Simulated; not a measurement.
# Sc6Os2C8, a composed functional: a self-consistent calculation at fixed positions

Program: an electronic-structure code (development build), plane waves with its own PAW datasets. The cell matches entry 4302612 of the Crystallography Open Database, at 1.043 times its volume per atom.

## Input

Lengths are in Å, energies in eV and positions fractional. Keys for the starting density, mixing and convergence are left out.

```yaml
crystal:
  lattice:
    - [0.0, 4.548697, 0.0]
    - [6.487491, -2.274349, 0.0]
    - [1.753788, 0.0, -6.514333]
  atoms:
    - { symbol: Sc, position: [0.5, 0.0, 0.0] }
    - { symbol: Sc, position: [0.5, 0.0, 0.5] }
    - { symbol: Sc, position: [0.18996, 0.37992, 0.9041] }
    - { symbol: Sc, position: [0.81004, 0.62008, 0.0959] }
    - { symbol: Sc, position: [0.19208, 0.38416, 0.4024] }
    - { symbol: Sc, position: [0.80792, 0.61584, 0.5976] }
    - { symbol: Os, position: [0.99968, 0.99936, 0.7379] }
    - { symbol: Os, position: [0.00032, 0.00064, 0.2621] }
    - { symbol: C, position: [0.7906, 0.2568, 0.685] }
    - { symbol: C, position: [0.5338, 0.7432, 0.315] }
    - { symbol: C, position: [0.2094, 0.7432, 0.315] }
    - { symbol: C, position: [0.4662, 0.2568, 0.685] }
    - { symbol: C, position: [0.5326, 0.7414, 0.814] }
    - { symbol: C, position: [0.7912, 0.2586, 0.186] }
    - { symbol: C, position: [0.4674, 0.2586, 0.186] }
    - { symbol: C, position: [0.2088, 0.7414, 0.814] }
kpoints:
  mp_grid: { grid: [4, 3, 3], shift: [0.0, 0.5, 0.5] }
magnetization:
  spin_polarized: false
scf:
  occupations: { method: fermi_dirac }
  lower_state_search: "off"
hamiltonian:
  pseudopotentials: { kind: paw }
  xc: { exchange: { pbe: 0.37, slater: 0.63 }, correlation: lyp }
basis:
  ecutwfc: 420
```

## Result

- Free energy: -36805.4686 eV per cell, -2300.3418 eV per atom (its zero depends on the PAW datasets)
- Energy extrapolated to zero smearing: -36805.3987 eV per cell
- Valence electrons: 130
- k-points at the start of the run: 19
- Spin: not polarised

Electrons near each atom are the smooth valence density's integral over a sphere (radii in Å: Sc 1.40, Os 1.40, C 1.06). The spheres may overlap, only waves up to 11 Å⁻¹ are summed, and the values aren't ionic charges.

| Atom | Electrons |
|---|---|
| Sc 1 | 9.90 |
| Sc 2 | 9.99 |
| Sc 3 | 9.81 |
| Sc 4 | 9.81 |
| Sc 5 | 9.85 |
| Sc 6 | 9.85 |
| Os 7 | 15.03 |
| Os 8 | 15.03 |
| C 9 | 4.04 |
| C 10 | 4.04 |
| C 11 | 4.04 |
| C 12 | 4.04 |
| C 13 | 4.04 |
| C 14 | 4.04 |
| C 15 | 4.04 |
| C 16 | 4.04 |

Long-wave Fourier components of the smooth valence density, as its integral over the cell times exp(-iG·r), in electrons:

| h k l | d, Å | Re | Im |
|---|---|---|---|
| 0 0 1 | 6.514 | -2.11 | 0.00 |
| 0 1 0 | 6.264 | 17.5 | 0.00 |
| 0 1 1 | 5.248 | -1.91 | 0.00 |
| 1 0 0 | 4.276 | 10.7 | 0.00 |
| 1 -1 0 | 4.276 | 10.7 | 0.00 |
| 0 1 -1 | 4.023 | -1.63 | 0.00 |
| 1 0 1 | 3.729 | -1.62 | 0.00 |
| 1 -1 -1 | 3.729 | -1.62 | 0.00 |
| 1 0 -1 | 3.437 | -1.20 | 0.00 |
| 1 -1 1 | 3.437 | -1.20 | 0.00 |
| 0 0 2 | 3.257 | -10.4 | 0.00 |
| 0 1 2 | 3.257 | -9.57 | 0.00 |
| 0 2 1 | 3.162 | -1.84 | 0.00 |
| 0 2 0 | 3.132 | 15.1 | 0.00 |

This state isn't known to be the ground state.
